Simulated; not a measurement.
# BH3, r2SCAN: a self-consistent calculation at fixed positions

Program: an electronic-structure code (development build), plane waves with its own PAW datasets. The system is an isolated atom, molecule or cluster in a periodic box.

## Input

Lengths are in Å, energies in eV and positions fractional. Keys for the starting density, mixing and convergence are left out.

```yaml
crystal:
  lattice:
    - [12.422818, 0.0, 0.0]
    - [0.0, 12.310838, 0.0]
    - [0.0, 0.0, 12.77785]
  atoms:
    - { symbol: B, position: [0.476367352, 0.490747363, 0.488416631] }
    - { symbol: H, position: [0.443094525, 0.55287506, 0.430783163] }
    - { symbol: H, position: [0.556905475, 0.44712494, 0.463897799] }
    - { symbol: H, position: [0.446773782, 0.467017399, 0.569216837] }
kpoints:
  mp_grid: { grid: [1, 1, 1], shift: [0.0, 0.0, 0.0] }
magnetization:
  spin_polarized: false
scf:
  occupations: { method: fixed }
  lower_state_search: "off"
hamiltonian:
  pseudopotentials: { kind: paw }
  xc: r2scan
basis:
  ecutwfc: 500
```

## Result

- Free energy: -203.3158 eV per cell, -50.8290 eV per atom (its zero depends on the PAW datasets)
- Valence electrons: 6
- k-points at the start of the run: 1
- Spin: not polarised

Electrons near each atom are the smooth valence density's integral over a sphere (radii in Å: B 1.15, H 0.66). The spheres may overlap, only waves up to 11 Å⁻¹ are summed, and the values aren't ionic charges.

| Atom | Electrons |
|---|---|
| B 1 | 3.27 |
| H 2 | 0.84 |
| H 3 | 0.82 |
| H 4 | 0.85 |

Long-wave Fourier components of the smooth valence density, as its integral over the cell times exp(-iG·r), in electrons:

| h k l | d, Å | Re | Im |
|---|---|---|---|
| 0 0 1 | 12.778 | -5.58 | -0.43 |
| 1 0 0 | 12.423 | -5.57 | -0.73 |
| 0 1 0 | 12.311 | -5.66 | -0.37 |
| 1 0 1 | 8.907 | 5.24 | 1.05 |
| 1 0 -1 | 8.907 | 5.11 | 0.26 |
| 0 1 1 | 8.866 | 5.42 | 0.75 |
| 0 1 -1 | 8.866 | 5.10 | -0.03 |
| 1 1 0 | 8.744 | 5.43 | 1.05 |
| 1 -1 0 | 8.744 | 5.08 | 0.35 |
| 1 1 1 | 7.216 | -5.26 | -1.43 |
| 1 1 -1 | 7.216 | -4.85 | -0.51 |
| 1 -1 1 | 7.216 | -4.64 | -0.55 |
| 1 -1 -1 | 7.216 | -4.81 | -0.03 |
| 0 0 2 | 6.389 | 4.45 | 0.76 |

This state isn't known to be the ground state.
